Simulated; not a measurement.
# Bi2Ag2K4, r2SCAN: a self-consistent calculation at fixed positions

Program: an electronic-structure code (development build), plane waves with its own PAW datasets. The cell is a known structure type with other elements put in, at an estimated volume, with no exact symmetry. It was generated, and needn't be a real material.

## Input

Lengths are in Å, energies in eV and positions fractional. Keys for the starting density, mixing and convergence are left out.

```yaml
crystal:
  lattice:
    - [5.19029626, 3.95449941, 0.14464894]
    - [5.18724858, -3.95065947, 0.12794934]
    - [-0.16340368, -0.01261399, -6.23410398]
  atoms:
    - { symbol: Bi, position: [0.227603, 0.80202, 0.763752] }
    - { symbol: Bi, position: [0.761171, 0.251383, 0.259176] }
    - { symbol: Ag, position: [0.491802, 0.47911, 0.020122] }
    - { symbol: Ag, position: [0.511581, 0.48523, 0.508277] }
    - { symbol: K, position: [0.659587, 0.972434, 0.730616] }
    - { symbol: K, position: [0.310621, 0.037203, 0.203776] }
    - { symbol: K, position: [0.933846, 0.696328, 0.277507] }
    - { symbol: K, position: [0.0291, 0.321855, 0.798081] }
kpoints:
  mp_grid: { grid: [3, 3, 3], shift: [0.5, 0.0, 0.0] }
magnetization:
  spin_polarized: false
scf:
  occupations: { method: fermi_dirac, width: 0.0266 }
  lower_state_search: "off"
hamiltonian:
  pseudopotentials: { kind: paw }
  xc: r2scan
basis:
  ecutwfc: 500
```

## Result

- Free energy: -46201.9995 eV per cell, -5775.2499 eV per atom (its zero depends on the PAW datasets)
- Energy extrapolated to zero smearing: -46201.9995 eV per cell
- Valence electrons: 104
- k-points at the start of the run: 14
- Spin: not polarised

Electrons near each atom are the smooth valence density's integral over a sphere (radii in Å: Bi 1.40, Ag 1.40, K 1.40). The spheres may overlap, only waves up to 11 Å⁻¹ are summed, and the values aren't ionic charges.

| Atom | Electrons |
|---|---|
| Bi 1 | 13.02 |
| Bi 2 | 13.19 |
| Ag 3 | 18.19 |
| Ag 4 | 18.17 |
| K 5 | 7.86 |
| K 6 | 7.87 |
| K 7 | 7.85 |
| K 8 | 7.86 |

Long-wave Fourier components of the smooth valence density, as the integral over the cell of the density times exp(-iG·r), in electrons:

| h k l | d, Å | Re | Im |
|---|---|---|---|
| 1 0 0 | 6.288 | -24.1 | 1.45 |
| 0 1 0 | 6.284 | -21.1 | -4.60 |
| 0 0 1 | 6.228 | 2.44 | -1.22 |
| 1 1 0 | 5.183 | 38.6 | -0.92 |
| 1 0 -1 | 4.504 | -13.6 | -7.80 |
| 0 1 -1 | 4.488 | 13.7 | -6.96 |
| 0 1 1 | 4.362 | -11.3 | 2.03 |
| 1 0 1 | 4.349 | 14.8 | -5.69 |
| 1 1 -1 | 4.091 | -2.22 | -0.72 |
| 1 -1 0 | 3.953 | 5.54 | -8.29 |
| 1 1 1 | 3.885 | 0.30 | -3.26 |
| 1 -1 -1 | 3.343 | 15.6 | 4.35 |
| 1 -1 1 | 3.331 | -16.7 | -2.10 |
| 2 1 0 | 3.167 | -37.9 | -4.57 |

This state isn't known to be the ground state.
